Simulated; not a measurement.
# Sc4Pt6Tl4, a composed functional: a self-consistent calculation at fixed positions

Program: an electronic-structure code (development build), plane waves with its own PAW datasets. The cell is a known structure type with other elements put in, then strained and with its atoms displaced. It was generated, and needn't be a real material.

## Input

Lengths are in Å, energies in eV and positions fractional. Keys for the starting density, mixing and convergence are left out.

```yaml
crystal:
  lattice:
    - [6.780178, -0.027094, -0.011822]
    - [-0.037044, 9.284498, 0.045972]
    - [-0.007508, 0.021356, 4.298885]
  atoms:
    - { symbol: Sc, position: [0.389666, 0.178006, 0.02571] }
    - { symbol: Sc, position: [0.60688, 0.819314, 0.000332] }
    - { symbol: Sc, position: [0.883126, 0.336354, 0.97914] }
    - { symbol: Sc, position: [0.124827, 0.671714, 0.013691] }
    - { symbol: Pt, position: [0.185231, 0.424704, 0.51379] }
    - { symbol: Pt, position: [0.779238, 0.591537, 0.544433] }
    - { symbol: Pt, position: [0.721919, 0.087039, 0.522223] }
    - { symbol: Pt, position: [0.303179, 0.927098, 0.499013] }
    - { symbol: Pt, position: [0.009017, 0.008979, 0.015786] }
    - { symbol: Pt, position: [0.494571, 0.493691, 0.983633] }
    - { symbol: Tl, position: [0.05494, 0.14141, 0.485534] }
    - { symbol: Tl, position: [0.919489, 0.853456, 0.500493] }
    - { symbol: Tl, position: [0.562353, 0.356611, 0.501089] }
    - { symbol: Tl, position: [0.429579, 0.670543, 0.520339] }
kpoints:
  mp_grid: { grid: [3, 2, 4], shift: [0.5, 0.5, 0.0] }
magnetization:
  spin_polarized: false
scf:
  occupations: { method: fermi_dirac, width: 0.0272 }
  lower_state_search: "off"
hamiltonian:
  pseudopotentials: { kind: paw }
  xc: { exchange: { rpw86: 0.74, slater: 0.26 }, correlation: pbe }
basis:
  ecutwfc: 420
```

## Result

- Free energy: -129052.2888 eV per cell, -9218.0206 eV per atom (its zero depends on the PAW datasets)
- Energy extrapolated to zero smearing: -129052.2749 eV per cell
- Valence electrons: 204
- k-points at the start of the run: 12
- Spin: not polarised

Electrons near each atom are the smooth valence density's integral over a sphere (radii in Å: Sc 1.40, Pt 1.40, Tl 1.40). The spheres may overlap, only waves up to 11 Å⁻¹ are summed, and the values aren't ionic charges.

| Atom | Electrons |
|---|---|
| Sc 1 | 9.38 |
| Sc 2 | 9.45 |
| Sc 3 | 9.39 |
| Sc 4 | 9.38 |
| Pt 5 | 16.92 |
| Pt 6 | 17.09 |
| Pt 7 | 17.19 |
| Pt 8 | 17.03 |
| Pt 9 | 17.26 |
| Pt 10 | 17.19 |
| Tl 11 | 12.11 |
| Tl 12 | 11.82 |
| Tl 13 | 11.85 |
| Tl 14 | 11.88 |

Long-wave Fourier components of the smooth valence density, as its integral over the cell times exp(-iG·r), in electrons:

| h k l | d, Å | Re | Im |
|---|---|---|---|
| 0 1 0 | 9.284 | 0.66 | 0.24 |
| 1 0 0 | 6.780 | 0.06 | 0.83 |
| 1 -1 0 | 5.496 | 25.5 | 3.37 |
| 1 1 0 | 5.455 | 26.2 | -4.00 |
| 0 2 0 | 4.642 | 27.4 | -1.92 |
| 0 0 1 | 4.299 | -32.4 | 6.45 |
| 0 1 1 | 3.916 | -4.58 | -8.87 |
| 0 1 -1 | 3.886 | -1.12 | 5.25 |
| 1 -2 0 | 3.845 | -9.01 | -0.13 |
| 1 2 0 | 3.816 | 17.9 | -6.51 |
| 1 0 -1 | 3.636 | 4.39 | -0.89 |
| 1 0 1 | 3.625 | -7.50 | -5.38 |
| 1 -1 -1 | 3.400 | 10.5 | -2.05 |
| 2 0 0 | 3.390 | 7.67 | 0.51 |

This state isn't known to be the ground state.
